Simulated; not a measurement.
# Tl5Br5, PBE: a self-consistent calculation at fixed positions

Program: an electronic-structure code (development build), plane waves with its own PAW datasets. The cell is a slab in vacuum. It was generated, and needn't be a real material.

## Input

Lengths are in Å, energies in eV and positions fractional. Keys for the starting density, mixing and convergence are left out.

```yaml
crystal:
  lattice:
    - [3.898751, 0.0, 0.0]
    - [0.081501, 4.070297, 0.0]
    - [0.0, 0.0, 34.7888816]
  atoms:
    - { symbol: Tl, position: [0.977305, 0.960363, 0.29671041] }
    - { symbol: Tl, position: [0.038561, 0.96974, 0.41044819] }
    - { symbol: Tl, position: [0.082043, 0.988679, 0.52620625] }
    - { symbol: Tl, position: [0.117763, 0.960398, 0.6410486] }
    - { symbol: Tl, position: [0.113536, 0.878064, 0.75520059] }
    - { symbol: Br, position: [0.511373, 0.514938, 0.24479941] }
    - { symbol: Br, position: [0.535783, 0.482798, 0.34999657] }
    - { symbol: Br, position: [0.582843, 0.447655, 0.46738214] }
    - { symbol: Br, position: [0.591274, 0.470004, 0.58708557] }
    - { symbol: Br, position: [0.583207, 0.437567, 0.70262463] }
kpoints:
  mp_grid: { grid: [5, 5, 1], shift: [0.5, 0.0, 0.0] }
magnetization:
  spin_polarized: false
scf:
  occupations: { method: fermi_dirac }
hamiltonian:
  pseudopotentials: { kind: paw }
  xc: pbe
basis:
  ecutwfc: 420
efield:
  axis: 3
  dipole_correction: true
```

## Result

- Free energy: -71143.3277 eV per cell, -7114.3328 eV per atom (its zero depends on the PAW datasets)
- Energy extrapolated to zero smearing: -71143.2528 eV per cell
- Valence electrons: 100
- k-points at the start of the run: 13
- Spin: not polarised

Electrons near each atom are the smooth valence density's integral over a sphere (radii in Å: Tl 1.40, Br 1.40). The spheres may overlap, only waves up to 11 Å⁻¹ are summed, and the values aren't ionic charges.

| Atom | Electrons |
|---|---|
| Tl 1 | 11.11 |
| Tl 2 | 11.11 |
| Tl 3 | 11.11 |
| Tl 4 | 11.12 |
| Tl 5 | 11.13 |
| Br 6 | 5.93 |
| Br 7 | 6.02 |
| Br 8 | 6.03 |
| Br 9 | 6.03 |
| Br 10 | 6.02 |

Long-wave Fourier components of the smooth valence density, as its integral over the cell times exp(-iG·r), in electrons:

| h k l | d, Å | Re | Im |
|---|---|---|---|
| 0 0 1 | 34.789 | -53.8 | 2.03 |
| 0 0 2 | 17.394 | -13.5 | 1.59 |
| 0 0 3 | 11.596 | 15.7 | -1.92 |
| 0 0 4 | 8.697 | 11.5 | -3.35 |
| 0 0 5 | 6.958 | -5.83 | 1.64 |
| 0 0 6 | 5.798 | -10.3 | 6.14 |
| 0 0 7 | 4.970 | 1.23 | -1.46 |
| 0 0 8 | 4.349 | 9.97 | -15.9 |
| 0 1 0 | 4.070 | 20.0 | 8.88 |
| 0 1 1 | 4.043 | -15.6 | 3.24 |
| 0 1 -1 | 4.043 | -9.25 | -5.21 |
| 0 1 2 | 3.963 | -1.36 | -5.23 |
| 0 1 -2 | 3.963 | 1.39 | -9.80 |
| 1 0 0 | 3.898 | 18.3 | -8.87 |

This state isn't known to be the ground state.
